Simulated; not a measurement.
# Sb, r2SCAN: a self-consistent calculation at fixed positions

Program: an electronic-structure code (development build), plane waves with its own PAW datasets. The system is an isolated atom, molecule or cluster in a periodic box.

## Input

Lengths are in Å, energies in eV and positions fractional. Keys for the starting density, mixing and convergence are left out.

```yaml
crystal:
  lattice:
    - [9.817506, 0.0, 0.0]
    - [0.0, 10.089993, 0.0]
    - [0.0, 0.0, 10.820704]
  atoms:
    - { symbol: Sb, position: [0.352071, 0.174121, 0.532826] }
kpoints:
  mp_grid: { grid: [1, 1, 1], shift: [0.0, 0.0, 0.0] }
magnetization:
  spin_polarized: false
scf:
  occupations: { method: fermi_dirac }
  lower_state_search: "off"
hamiltonian:
  pseudopotentials: { kind: paw }
  xc: r2scan
basis:
  ecutwfc: 500
```

## Result

- Free energy: -6495.0007 eV per cell, -6495.0007 eV per atom (its zero depends on the PAW datasets)
- Energy extrapolated to zero smearing: -6494.7928 eV per cell
- Valence electrons: 15
- k-points at the start of the run: 1
- Spin: not polarised

Electrons near each atom are the smooth valence density's integral over a sphere (radii in Å: Sb 1.40). The spheres may overlap, only waves up to 11 Å⁻¹ are summed, and the values aren't ionic charges.

| Atom | Electrons |
|---|---|
| Sb 1 | 12.78 |

Long-wave Fourier components of the smooth valence density, as its integral over the cell times exp(-iG·r), in electrons:

| h k l | d, Å | Re | Im |
|---|---|---|---|
| 0 0 1 | 10.821 | -13.9 | 2.91 |
| 0 1 0 | 10.090 | 6.47 | -12.5 |
| 1 0 0 | 9.818 | -8.41 | -11.3 |
| 0 1 1 | 7.380 | -3.59 | 12.9 |
| 0 1 -1 | 7.380 | -8.47 | 10.4 |
| 1 0 1 | 7.271 | 10.0 | 8.85 |
| 1 0 -1 | 7.271 | 5.64 | 12.1 |
| 1 1 0 | 7.036 | -13.1 | 2.17 |
| 1 -1 0 | 7.036 | 5.81 | -11.9 |
| 1 1 1 | 5.899 | 11.8 | -4.59 |
| 1 1 -1 | 5.899 | 12.7 | 0.53 |
| 1 -1 1 | 5.899 | -3.09 | 12.3 |
| 1 -1 -1 | 5.899 | -7.76 | 10.0 |
| 0 0 2 | 5.410 | 11.3 | -4.93 |

This state isn't known to be the ground state.
